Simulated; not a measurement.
# CsO2Cu3, r2SCAN +U: a self-consistent calculation at fixed positions

Program: an electronic-structure code (development build), plane waves with its own PAW datasets. The cell matches entry 1534985 of the Crystallography Open Database, at 1.037 times its volume per atom.

## Input

Lengths are in Å, energies in eV and positions fractional. Keys for the starting density, mixing and convergence are left out.

```yaml
crystal:
  lattice:
    - [5.31401098, 0.0, 0.0]
    - [-2.65700549, 4.6020651, 0.0]
    - [0.0, 0.0, 5.50835196]
  atoms:
    - { symbol: Cs, position: [0.0, 0.0, 0.5] }
    - { symbol: O, position: [0.3333, 0.6667, 0.19] }
    - { symbol: O, position: [0.6667, 0.3333, 0.81] }
    - { symbol: Cu, position: [0.5, 0.5, 0.0] }
    - { symbol: Cu, position: [0.5, 0.0, 0.0] }
    - { symbol: Cu, position: [0.0, 0.5, 0.0] }
kpoints:
  mp_grid: { grid: [4, 4, 3], shift: [0.0, 0.0, 0.0] }
magnetization:
  spin_polarized: true
scf:
  occupations: { method: fermi_dirac }
hamiltonian:
  pseudopotentials: { kind: paw }
  xc: r2scan
  hubbard:
    projectors: all-electron-ortho-atomic
    sites: [{ species: Cu, l: d, u_eff: 5.11 }]
basis:
  ecutwfc: 500
```

## Result

- Free energy: -26714.4038 eV per cell, -4452.4006 eV per atom (its zero depends on the PAW datasets)
- Energy extrapolated to zero smearing: -26714.4038 eV per cell
- Valence electrons: 78
- k-points at the start of the run: 17
- Spin: collinear, with every site's spin moment under 0.01 μB

Electrons near each atom are the smooth valence density's integral over a sphere (radii in Å: Cs 1.40, O 0.95, Cu 1.40). The spheres may overlap, only waves up to 11 Å⁻¹ are summed, and the values aren't ionic charges.

| Atom | Electrons |
|---|---|
| Cs 1 | 6.69 |
| O 2 | 5.67 |
| O 3 | 5.67 |
| Cu 4 | 19.10 |
| Cu 5 | 19.10 |
| Cu 6 | 19.10 |

Long-wave Fourier components of the smooth valence density, as its integral over the cell times exp(-iG·r), in electrons:

| h k l | d, Å | Re | Im |
|---|---|---|---|
| 0 0 1 | 5.508 | 50.0 | 0.00 |
| 1 -1 0 | 4.602 | -16.8 | 0.00 |
| 0 1 0 | 4.602 | -16.8 | 0.00 |
| 1 0 0 | 4.602 | -16.8 | 0.00 |
| 1 -1 1 | 3.532 | -13.3 | 0.00 |
| 1 -1 -1 | 3.532 | -29.2 | 0.00 |
| 0 1 1 | 3.532 | -13.3 | 0.00 |
| 0 1 -1 | 3.532 | -29.2 | 0.00 |
| 1 0 1 | 3.532 | -29.2 | 0.00 |
| 1 0 -1 | 3.532 | -13.3 | 0.00 |
| 0 0 2 | 2.754 | 38.3 | 0.00 |
| 1 -2 0 | 2.657 | -3.39 | 0.00 |
| 2 -1 0 | 2.657 | -3.39 | 0.00 |
| 1 1 0 | 2.657 | -3.39 | 0.00 |

This state isn't known to be the ground state.
